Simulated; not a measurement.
# LaP, r2SCAN0: a self-consistent calculation at fixed positions

Program: an electronic-structure code (development build), plane waves with its own PAW datasets. The cell is a known structure type with other elements put in, at an estimated volume. It was generated, and needn't be a real material.

## Input

Lengths are in Å, energies in eV and positions fractional. Keys for the starting density, mixing and convergence are left out.

```yaml
crystal:
  lattice:
    - [0.0, 2.894001, 2.894001]
    - [2.894001, 0.0, 2.894001]
    - [2.894001, 2.894001, 0.0]
  atoms:
    - { symbol: La, position: [0.0, 0.0, 0.0] }
    - { symbol: P, position: [0.5, 0.5, 0.5] }
kpoints:
  mp_grid: { grid: [3, 3, 3], shift: [0, 0, 0] }
magnetization:
  spin_polarized: false
scf:
  occupations: { method: fermi_dirac }
hamiltonian:
  pseudopotentials: { kind: paw }
  xc: r2scan0
basis:
  ecutwfc: 500
```

## Result

The hybrid ran on the mesh above. Its free energy and density were then corrected to a 5×5×5 mesh, by adding the change that an r2SCAN run showed between the two meshes.

- Free energy: -7026.9873 eV per cell, -3513.4936 eV per atom (its zero depends on the PAW datasets)
- Valence electrons: 16
- k-points at the start of the run: 4
- Spin: not polarised

Electrons near each atom are the smooth valence density's integral over a sphere (radii in Å: La 1.40, P 1.39). The spheres may overlap, only waves up to 11 Å⁻¹ are summed, and the values aren't ionic charges.

| Atom | Electrons |
|---|---|
| La 1 | 8.22 |
| P 2 | 4.79 |

Long-wave Fourier components of the smooth valence density, as its integral over the cell times exp(-iG·r), in electrons:

| h k l | d, Å | Re | Im |
|---|---|---|---|
| 0 0 1 | 3.342 | 2.36 | 0.00 |
| 0 1 0 | 3.342 | 2.36 | 0.00 |
| 1 0 0 | 3.342 | 2.36 | 0.00 |
| 1 1 1 | 3.342 | 2.36 | 0.00 |
| 0 1 1 | 2.894 | 5.51 | 0.00 |
| 1 0 1 | 2.894 | 5.51 | 0.00 |
| 1 1 0 | 2.894 | 5.51 | 0.00 |
| 1 2 1 | 2.046 | 1.86 | 0.00 |
| 2 1 1 | 2.046 | 1.86 | 0.00 |
| 0 1 -1 | 2.046 | 1.86 | 0.00 |
| 1 0 -1 | 2.046 | 1.86 | 0.00 |
| 1 1 2 | 2.046 | 1.86 | 0.00 |
| 1 -1 0 | 2.046 | 1.86 | 0.00 |
| 0 1 2 | 1.745 | 0.81 | 0.00 |

This state isn't known to be the ground state.
